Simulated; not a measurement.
# F12Co2Sn2, PBE +U: a self-consistent calculation at fixed positions

Program: an electronic-structure code (development build), plane waves with its own PAW datasets. The cell matches entry 1537435 of the Crystallography Open Database, at 1.040 times its volume per atom.

## Input

Lengths are in Å, energies in eV and positions fractional. Keys for the starting density, mixing and convergence are left out.

```yaml
crystal:
  lattice:
    - [0.0, 3.04840334, 9.41161017]
    - [-2.63998793, -1.52419154, 9.41161017]
    - [2.63998793, -1.52419154, 9.41161017]
  atoms:
    - { symbol: F, position: [0.1055, 0.7035, 0.3155] }
    - { symbol: F, position: [0.6055, 0.2035, 0.8155] }
    - { symbol: F, position: [0.3155, 0.1055, 0.7035] }
    - { symbol: F, position: [0.8155, 0.6055, 0.2035] }
    - { symbol: F, position: [0.2035, 0.8155, 0.6055] }
    - { symbol: F, position: [0.7035, 0.3155, 0.1055] }
    - { symbol: F, position: [0.3945, 0.7965, 0.1845] }
    - { symbol: F, position: [0.8945, 0.2965, 0.6845] }
    - { symbol: F, position: [0.1845, 0.3945, 0.7965] }
    - { symbol: F, position: [0.6845, 0.8945, 0.2965] }
    - { symbol: F, position: [0.2965, 0.6845, 0.8945] }
    - { symbol: F, position: [0.7965, 0.1845, 0.3945] }
    - { symbol: Co, position: [0.25, 0.25, 0.25] }
    - { symbol: Co, position: [0.75, 0.75, 0.75] }
    - { symbol: Sn, position: [0.0, 0.0, 0.0] }
    - { symbol: Sn, position: [0.5, 0.5, 0.5] }
kpoints:
  mp_grid: { grid: [4, 4, 4], shift: [0.5, 0.5, 0.5] }
magnetization:
  spin_polarized: true
scf:
  occupations: { method: fermi_dirac, width: 0.0164 }
hamiltonian:
  pseudopotentials: { kind: paw }
  xc: pbe
  hubbard:
    projectors: all-electron-ortho-atomic
    sites: [{ species: Co, l: d, u_eff: 2.07 }]
basis:
  ecutwfc: 420
```

## Result

- Free energy: -31998.2786 eV per cell, -1999.8924 eV per atom (its zero depends on the PAW datasets)
- Energy extrapolated to zero smearing: -31998.2786 eV per cell
- Valence electrons: 146
- k-points at the start of the run: 12
- Spin: collinear
- Total spin moment of the cell: about 6.0 μB

Electrons near each atom are the smooth valence density's integral over a sphere (radii in Å: F 0.96, Co 1.39, Sn 1.40). The spheres may overlap, only waves up to 11 Å⁻¹ are summed, and the values aren't ionic charges. The spin moments are the program's own, from other spheres that don't overlap.

| Atom | Electrons | Spin moment, μB |
|---|---|---|
| F 1 | 6.67 | 0.02 |
| F 2 | 6.67 | 0.02 |
| F 3 | 6.67 | 0.02 |
| F 4 | 6.67 | 0.02 |
| F 5 | 6.67 | 0.02 |
| F 6 | 6.67 | 0.02 |
| F 7 | 6.67 | 0.02 |
| F 8 | 6.67 | 0.02 |
| F 9 | 6.67 | 0.02 |
| F 10 | 6.67 | 0.02 |
| F 11 | 6.67 | 0.02 |
| F 12 | 6.67 | 0.02 |
| Co 13 | 15.35 | 2.75 |
| Co 14 | 15.35 | 2.75 |
| Sn 15 | 12.67 | 0.00 |
| Sn 16 | 12.67 | 0.00 |

Long-wave Fourier components of the smooth valence density, as its integral over the cell times exp(-iG·r), in electrons:

| h k l | d, Å | Re | Im |
|---|---|---|---|
| 2 2 2 | 4.706 | -7.28 | 0.00 |
| 1 1 0 | 4.350 | 4.12 | 0.00 |
| 1 0 1 | 4.350 | 4.12 | 0.00 |
| 0 1 1 | 4.350 | 4.12 | 0.00 |
| 1 1 2 | 3.838 | 37.7 | 0.00 |
| 1 2 1 | 3.838 | 37.7 | 0.00 |
| 2 1 1 | 3.838 | 37.7 | 0.00 |
| 3 2 3 | 2.794 | 46.0 | 0.00 |
| 2 3 3 | 2.794 | 46.0 | 0.00 |
| 3 3 2 | 2.794 | 46.0 | 0.00 |
| 0 1 -1 | 2.640 | 10.5 | 0.00 |
| 1 0 -1 | 2.640 | 10.5 | 0.00 |
| 1 -1 0 | 2.640 | 10.5 | 0.00 |
| 3 3 4 | 2.402 | -18.0 | 0.00 |

This state isn't known to be the ground state.
